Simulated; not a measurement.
# Bi, PBE: a self-consistent calculation at fixed positions

Program: an electronic-structure code (development build), plane waves with its own PAW datasets. The system is an isolated atom, molecule or cluster in a periodic box.

## Input

Lengths are in Å, energies in eV and positions fractional. Keys for the starting density, mixing and convergence are left out.

```yaml
crystal:
  lattice:
    - [8.594745, 0.0, 0.0]
    - [0.0, 6.77075, 0.0]
    - [0.0, 0.0, 8.674483]
  atoms:
    - { symbol: Bi, position: [0.124213, 0.705025, 0.8565] }
kpoints:
  mp_grid: { grid: [1, 1, 1], shift: [0.0, 0.0, 0.0] }
magnetization:
  spin_polarized: false
scf:
  occupations: { method: fermi_dirac }
  lower_state_search: "off"
hamiltonian:
  pseudopotentials: { kind: paw }
  xc: pbe
basis:
  ecutwfc: 420
```

## Result

- Free energy: -12393.0168 eV per cell, -12393.0168 eV per atom (its zero depends on the PAW datasets)
- Energy extrapolated to zero smearing: -12392.8096 eV per cell
- Valence electrons: 15
- k-points at the start of the run: 1
- Spin: not polarised

Electrons near each atom are the smooth valence density's integral over a sphere (radii in Å: Bi 1.40). The spheres may overlap, only waves up to 11 Å⁻¹ are summed, and the values aren't ionic charges.

| Atom | Electrons |
|---|---|
| Bi 1 | 12.65 |

Long-wave Fourier components of the smooth valence density, as its integral over the cell times exp(-iG·r), in electrons:

| h k l | d, Å | Re | Im |
|---|---|---|---|
| 0 0 1 | 8.675 | 8.45 | 10.7 |
| 1 0 0 | 8.595 | 9.67 | -9.57 |
| 0 1 0 | 6.771 | -3.61 | 12.4 |
| 1 0 1 | 6.105 | 12.4 | 1.50 |
| 1 0 -1 | 6.105 | -1.38 | -12.4 |
| 0 1 1 | 5.337 | -11.0 | 4.47 |
| 0 1 -1 | 5.337 | 6.89 | 9.67 |
| 1 1 0 | 5.319 | 5.66 | 10.4 |
| 1 -1 0 | 5.319 | -10.4 | -5.76 |
| 1 1 1 | 4.534 | -4.30 | 10.1 |
| 1 1 -1 | 4.534 | 10.8 | 1.86 |
| 1 -1 1 | 4.534 | -1.76 | -10.8 |
| 1 -1 -1 | 4.534 | -10.1 | 4.20 |
| 0 0 2 | 4.337 | -2.44 | 10.3 |

This state isn't known to be the ground state.
